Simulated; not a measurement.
# Fe2O2Br2, a composed functional: a self-consistent calculation at fixed positions

Program: an electronic-structure code (development build), plane waves with its own PAW datasets. The cell is a known structure type with other elements put in, at an estimated volume. It was generated, and needn't be a real material.

## Input

Lengths are in Å, energies in eV and positions fractional. Keys for the starting density, mixing and convergence are left out.

```yaml
crystal:
  lattice:
    - [3.713603, 0.0, 0.0]
    - [0.0, 3.325027, 0.0]
    - [0.0, 0.0, 8.287975]
  atoms:
    - { symbol: Fe, position: [0.25, 0.25, 0.104], spin: 4.0 }
    - { symbol: Fe, position: [0.75, 0.75, 0.896], spin: 4.0 }
    - { symbol: O, position: [0.25, 0.75, 0.963] }
    - { symbol: O, position: [0.75, 0.25, 0.037] }
    - { symbol: Br, position: [0.25, 0.75, 0.328] }
    - { symbol: Br, position: [0.75, 0.25, 0.672] }
kpoints:
  mp_grid: { grid: [5, 5, 2], shift: [0, 0, 0] }
magnetization:
  spin_polarized: true
scf:
  occupations: { method: cold, width: 0.039 }
hamiltonian:
  pseudopotentials: { kind: paw }
  xc:
    exchange: pbe
    correlation: pbe
    exx: { coeff: 0.434, omega: 0.136 }
basis:
  ecutwfc: 420
```

## Result

- Free energy: -15668.2709 eV per cell, -2611.3785 eV per atom (its zero depends on the PAW datasets)
- Energy extrapolated to zero smearing: -15668.2709 eV per cell
- Valence electrons: 58
- k-points at the start of the run: 18
- Spin: collinear
- Total spin moment of the cell: about 10.0 μB

Electrons near each atom are the smooth valence density's integral over a sphere (radii in Å: Fe 1.40, O 0.95, Br 1.40). The spheres may overlap, only waves up to 11 Å⁻¹ are summed, and the values aren't ionic charges. The spin moments are the program's own, from other spheres that don't overlap.

| Atom | Electrons | Spin moment, μB |
|---|---|---|
| Fe 1 | 15.68 | 4.07 |
| Fe 2 | 15.68 | 4.07 |
| O 3 | 5.88 | 0.36 |
| O 4 | 5.88 | 0.36 |
| Br 5 | 6.20 | 0.17 |
| Br 6 | 6.20 | 0.17 |

Long-wave Fourier components of the smooth valence density, as its integral over the cell times exp(-iG·r), in electrons:

| h k l | d, Å | Re | Im |
|---|---|---|---|
| 0 0 1 | 8.288 | 29.2 | 0.00 |
| 0 0 2 | 4.144 | 11.0 | 0.00 |
| 1 0 1 | 3.389 | -18.3 | 0.00 |
| 1 0 -1 | 3.389 | 18.3 | 0.00 |
| 0 1 1 | 3.086 | -10.4 | 0.00 |
| 0 1 -1 | 3.086 | 10.4 | 0.00 |
| 1 0 2 | 2.766 | -12.7 | 0.00 |
| 1 0 -2 | 2.766 | 12.7 | 0.00 |
| 0 0 3 | 2.763 | 3.40 | 0.00 |
| 0 1 2 | 2.593 | -26.7 | 0.00 |
| 0 1 -2 | 2.593 | 26.7 | 0.00 |
| 1 1 0 | 2.477 | -8.19 | 0.00 |
| 1 -1 0 | 2.477 | 8.19 | 0.00 |
| 1 1 1 | 2.373 | -9.29 | 0.00 |

This state isn't known to be the ground state.
